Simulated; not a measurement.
# O2Se6Na6P2, PBE: a self-consistent calculation at fixed positions

Program: an electronic-structure code (development build), plane waves with its own PAW datasets. The cell is a known structure type with other elements put in, then strained and with its atoms displaced. It was generated, and needn't be a real material.

## Input

Lengths are in Å, energies in eV and positions fractional. Keys for the starting density, mixing and convergence are left out.

```yaml
crystal:
  lattice:
    - [4.726576, 5.819444, -0.034055]
    - [4.715572, -5.810381, -0.222507]
    - [0.160034, -0.096824, -6.094709]
  atoms:
    - { symbol: O, position: [0.813266, 0.190644, 0.390956] }
    - { symbol: O, position: [0.205365, 0.804858, 0.902613] }
    - { symbol: Se, position: [0.61222, 0.381555, 0.724294] }
    - { symbol: Se, position: [0.385263, 0.613764, 0.226517] }
    - { symbol: Na, position: [0.307008, 0.08469, 0.755535] }
    - { symbol: Na, position: [0.678181, 0.919743, 0.270046] }
    - { symbol: Na, position: [0.917506, 0.687309, 0.748244] }
    - { symbol: Na, position: [0.076805, 0.306085, 0.249444] }
    - { symbol: Se, position: [0.686393, 0.94782, 0.77233] }
    - { symbol: Se, position: [0.313354, 0.047226, 0.270998] }
    - { symbol: Se, position: [0.043386, 0.318154, 0.76608] }
    - { symbol: Se, position: [0.96502, 0.688223, 0.273113] }
    - { symbol: P, position: [0.791254, 0.205146, 0.646082] }
    - { symbol: P, position: [0.203038, 0.796103, 0.138434] }
    - { symbol: Na, position: [0.367355, 0.636359, 0.702443] }
    - { symbol: Na, position: [0.628244, 0.354092, 0.217374] }
kpoints:
  mp_grid: { grid: [3, 3, 3], shift: [0.0, 0.0, 0.5] }
magnetization:
  spin_polarized: false
scf:
  occupations: { method: fermi_dirac }
  lower_state_search: "off"
hamiltonian:
  pseudopotentials: { kind: paw }
  xc: pbe
basis:
  ecutwfc: 420
```

## Result

- Free energy: -44389.7916 eV per cell, -2774.3620 eV per atom (its zero depends on the PAW datasets)
- Energy extrapolated to zero smearing: -44389.7916 eV per cell
- Valence electrons: 172
- k-points at the start of the run: 14
- Spin: not polarised

Electrons near each atom are the smooth valence density's integral over a sphere (radii in Å: O 0.95, Se 1.40, Na 1.40, P 1.39). The spheres may overlap, only waves up to 11 Å⁻¹ are summed, and the values aren't ionic charges.

| Atom | Electrons |
|---|---|
| O 1 | 5.86 |
| O 2 | 6.01 |
| Se 3 | 15.26 |
| Se 4 | 15.25 |
| Na 5 | 8.36 |
| Na 6 | 8.33 |
| Na 7 | 8.29 |
| Na 8 | 8.40 |
| Se 9 | 15.37 |
| Se 10 | 15.30 |
| Se 11 | 15.33 |
| Se 12 | 15.47 |
| P 13 | 6.68 |
| P 14 | 7.52 |
| Na 15 | 8.28 |
| Na 16 | 8.30 |

Long-wave Fourier components of the smooth valence density, as its integral over the cell times exp(-iG·r), in electrons:

| h k l | d, Å | Re | Im |
|---|---|---|---|
| 1 0 0 | 7.336 | -2.43 | -1.36 |
| 0 1 0 | 7.313 | -1.39 | -0.27 |
| 0 0 1 | 6.086 | -1.87 | -0.42 |
| 1 -1 0 | 5.813 | -16.6 | 0.75 |
| 0 1 1 | 4.827 | 15.2 | 7.97 |
| 1 0 1 | 4.734 | -16.9 | -10.4 |
| 1 1 0 | 4.716 | 1.16 | 0.51 |
| 1 0 -1 | 4.636 | 16.5 | -10.3 |
| 0 1 -1 | 4.542 | -13.9 | 9.96 |
| 1 -1 -1 | 4.273 | 8.18 | -2.68 |
| 1 -1 1 | 4.137 | -8.81 | -0.10 |
| 1 1 1 | 3.828 | 1.09 | -2.48 |
| 2 0 0 | 3.668 | -6.68 | -1.01 |
| 0 2 0 | 3.657 | -11.6 | 0.36 |

This state isn't known to be the ground state.
